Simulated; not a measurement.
# Pd, a composed functional: a self-consistent calculation at fixed positions

Program: an electronic-structure code (development build), plane waves with its own PAW datasets. The cell is a known structure type with other elements put in, then strained and with its atoms displaced. It was generated, and needn't be a real material.

## Input

Lengths are in Å, energies in eV and positions fractional. Keys for the starting density, mixing and convergence are left out.

```yaml
crystal:
  lattice:
    - [0.025616, 1.883897, 1.89767]
    - [1.90129, -0.010936, 1.934221]
    - [1.877254, 1.896413, 0.0131]
  atoms:
    - { symbol: Pd, position: [0.101648, 0.010427, 0.856411] }
kpoints:
  mp_grid: { grid: [5, 5, 5], shift: [0, 0, 0] }
magnetization:
  spin_polarized: false
scf:
  occupations: { method: fermi_dirac, width: 0.0118 }
hamiltonian:
  pseudopotentials: { kind: paw }
  xc: { exchange: pbe, correlation: pbe, exx: { coeff: 0.309 } }
basis:
  ecutwfc: 420
```

## Result

The hybrid ran on the mesh above. Its free energy and density were then corrected to a 8×8×8 mesh, by adding the change that a PBE run showed between the two meshes.

- Free energy: -6974.9495 eV per cell, -6974.9495 eV per atom (its zero depends on the PAW datasets)
- Valence electrons: 18
- k-points at the start of the run: 63
- Spin: not polarised

Electrons near each atom are the smooth valence density's integral over a sphere (radii in Å: Pd 1.40). The spheres may overlap, only waves up to 11 Å⁻¹ are summed, and the values aren't ionic charges.

| Atom | Electrons |
|---|---|
| Pd 1 | 17.57 |

Long-wave Fourier components of the smooth valence density, as its integral over the cell times exp(-iG·r), in electrons:

| h k l | d, Å | Re | Im |
|---|---|---|---|
| 0 1 0 | 2.214 | 8.53 | -0.56 |
| 1 1 1 | 2.197 | 8.30 | 1.66 |
| 0 0 1 | 2.177 | 5.18 | 6.57 |
| 1 0 0 | 2.158 | 6.65 | -4.94 |
| 1 1 0 | 1.909 | 5.26 | -4.47 |
| 1 0 1 | 1.895 | 6.58 | 1.78 |
| 0 1 1 | 1.876 | 4.50 | 4.99 |
| 1 2 1 | 1.356 | 3.14 | 0.42 |
| 0 1 -1 | 1.353 | 1.79 | -2.61 |
| 2 1 1 | 1.337 | 2.75 | -1.30 |
| 1 1 2 | 1.334 | 1.37 | 2.69 |
| 1 -1 0 | 1.333 | 2.52 | -1.63 |
| 1 0 -1 | 1.321 | 0.09 | -2.92 |
| 1 2 0 | 1.161 | 1.26 | -1.22 |

A later search on this cell and these settings reached a state 55 meV per atom lower, so the state above isn't the ground state.
